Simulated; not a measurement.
# Te10Hf2, a composed functional: a self-consistent calculation at fixed positions

Program: an electronic-structure code (development build), plane waves with its own PAW datasets. The cell matches entry 1527386 of the Crystallography Open Database, at 0.984 times its volume per atom.

## Input

Lengths are in Å, energies in eV and positions fractional. Keys for the starting density, mixing and convergence are left out.

```yaml
crystal:
  lattice:
    - [3.953552, 0.0, 0.0]
    - [1.976776, -7.208171, 0.0]
    - [0.0, 0.0, -13.65832]
  atoms:
    - { symbol: Te, position: [0.6635, 0.673, 0.75] }
    - { symbol: Te, position: [0.3365, 0.327, 0.25] }
    - { symbol: Te, position: [0.2099, 0.5802, 0.5647] }
    - { symbol: Te, position: [0.7901, 0.4198, 0.0647] }
    - { symbol: Te, position: [0.7901, 0.4198, 0.4353] }
    - { symbol: Te, position: [0.2099, 0.5802, 0.9353] }
    - { symbol: Hf, position: [0.3143, 0.3714, 0.75] }
    - { symbol: Hf, position: [0.6857, 0.6286, 0.25] }
    - { symbol: Te, position: [0.9299, 0.1402, 0.8506] }
    - { symbol: Te, position: [0.0701, 0.8598, 0.3506] }
    - { symbol: Te, position: [0.0701, 0.8598, 0.1494] }
    - { symbol: Te, position: [0.9299, 0.1402, 0.6494] }
kpoints:
  mp_grid: { grid: [5, 3, 2], shift: [0.0, 0.0, 0.5] }
magnetization:
  spin_polarized: false
scf:
  occupations: { method: fermi_dirac }
  lower_state_search: "off"
hamiltonian:
  pseudopotentials: { kind: paw }
  xc: { exchange: r2scan, correlation: pbesol }
basis:
  ecutwfc: 500
```

## Result

- Free energy: -101539.4867 eV per cell, -8461.6239 eV per atom (its zero depends on the PAW datasets)
- Energy extrapolated to zero smearing: -101539.4747 eV per cell
- Valence electrons: 212
- k-points at the start of the run: 8
- Spin: not polarised

Electrons near each atom are the smooth valence density's integral over a sphere (radii in Å: Te 1.40, Hf 1.40). The spheres may overlap, only waves up to 11 Å⁻¹ are summed, and the values aren't ionic charges.

| Atom | Electrons |
|---|---|
| Te 1 | 14.17 |
| Te 2 | 14.17 |
| Te 3 | 14.07 |
| Te 4 | 14.07 |
| Te 5 | 14.07 |
| Te 6 | 14.07 |
| Hf 7 | 23.92 |
| Hf 8 | 23.92 |
| Te 9 | 14.16 |
| Te 10 | 14.16 |
| Te 11 | 14.16 |
| Te 12 | 14.16 |

Long-wave Fourier components of the smooth valence density, as its integral over the cell times exp(-iG·r), in electrons:

| h k l | d, Å | Re | Im |
|---|---|---|---|
| 0 1 0 | 7.208 | -59.9 | 0.00 |
| 0 0 2 | 6.829 | -54.0 | 0.00 |
| 0 1 1 | 6.375 | 33.1 | 0.00 |
| 0 1 -1 | 6.375 | -33.1 | 0.00 |
| 0 1 2 | 4.957 | 1.68 | 0.00 |
| 0 1 -2 | 4.957 | 1.68 | 0.00 |
| 0 1 3 | 3.849 | -18.0 | 0.00 |
| 0 1 -3 | 3.849 | 18.0 | 0.00 |
| 1 0 0 | 3.813 | 24.4 | 0.00 |
| 1 1 0 | 3.813 | 24.4 | 0.00 |
| 1 0 1 | 3.672 | 18.7 | 0.00 |
| 1 0 -1 | 3.672 | -18.7 | 0.00 |
| 1 1 1 | 3.672 | -18.7 | 0.00 |
| 1 1 -1 | 3.672 | 18.7 | 0.00 |

This state isn't known to be the ground state.
